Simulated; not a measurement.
# B4La2, r2SCAN with spin-orbit coupling: a self-consistent calculation at fixed positions

Program: an electronic-structure code (development build), plane waves with its own PAW datasets. The cell is a known structure type with other elements put in, then strained and with its atoms displaced. It was generated, and needn't be a real material.

## Input

Lengths are in Å, energies in eV and positions fractional. Keys for the starting density, mixing and convergence are left out.

```yaml
crystal:
  lattice:
    - [0.078694, 3.621061, -0.024926]
    - [3.671267, 0.078694, -0.029777]
    - [1.926473, 1.892982, -6.142293]
  atoms:
    - { symbol: B, position: [0.425933, 0.436845, 0.127514] }
    - { symbol: B, position: [0.176743, 0.62538, 0.687311] }
    - { symbol: B, position: [0.34893, 0.809662, 0.348754] }
    - { symbol: B, position: [0.55928, 0.560429, 0.840234] }
    - { symbol: La, position: [0.002455, 0.020843, 0.98845] }
    - { symbol: La, position: [0.76534, 0.26599, 0.500701] }
kpoints:
  mp_grid: { grid: [5, 5, 3], shift: [0.0, 0.0, 0.0] }
magnetization:
  noncollinear: true
  spin_orbit: true
scf:
  occupations: { method: gaussian, width: 0.0405 }
hamiltonian:
  pseudopotentials: { kind: paw_fr }
  xc: r2scan
basis:
  ecutwfc: 500
```

## Result

- Free energy: -13126.3870 eV per cell, -2187.7312 eV per atom (its zero depends on the PAW datasets)
- Energy extrapolated to zero smearing: -13126.3855 eV per cell
- Valence electrons: 34
- k-points at the start of the run: 38
- Spin: spinor wavefunctions, with every site's spin moment under 0.01 μB

Electrons near each atom are the smooth valence density's integral over a sphere (radii in Å: B 1.15, La 1.40). The spheres may overlap, only waves up to 11 Å⁻¹ are summed, and the values aren't ionic charges.

| Atom | Electrons |
|---|---|
| B 1 | 2.80 |
| B 2 | 2.84 |
| B 3 | 2.63 |
| B 4 | 3.00 |
| La 5 | 8.57 |
| La 6 | 8.46 |

Long-wave Fourier components of the smooth valence density, as its integral over the cell times exp(-iG·r), in electrons:

| h k l | d, Å | Re | Im |
|---|---|---|---|
| 0 0 1 | 6.114 | 0.69 | 1.23 |
| 0 1 1 | 3.529 | 3.04 | 1.42 |
| 0 1 0 | 3.498 | 0.77 | -3.01 |
| 1 0 1 | 3.482 | 2.20 | -2.36 |
| 1 0 0 | 3.457 | 2.21 | 1.90 |
| 0 0 2 | 3.057 | 6.10 | 0.80 |
| 0 1 2 | 2.749 | 2.68 | -3.35 |
| 1 0 2 | 2.724 | 3.21 | 3.66 |
| 0 1 -1 | 2.705 | 2.82 | 2.88 |
| 1 0 -1 | 2.688 | 2.30 | -3.52 |
| 1 1 1 | 2.633 | 0.08 | 0.73 |
| 1 -1 0 | 2.522 | 0.14 | 0.97 |
| 1 1 2 | 2.437 | 7.15 | -0.35 |
| 1 1 0 | 2.400 | 6.91 | -0.64 |

This state isn't known to be the ground state.
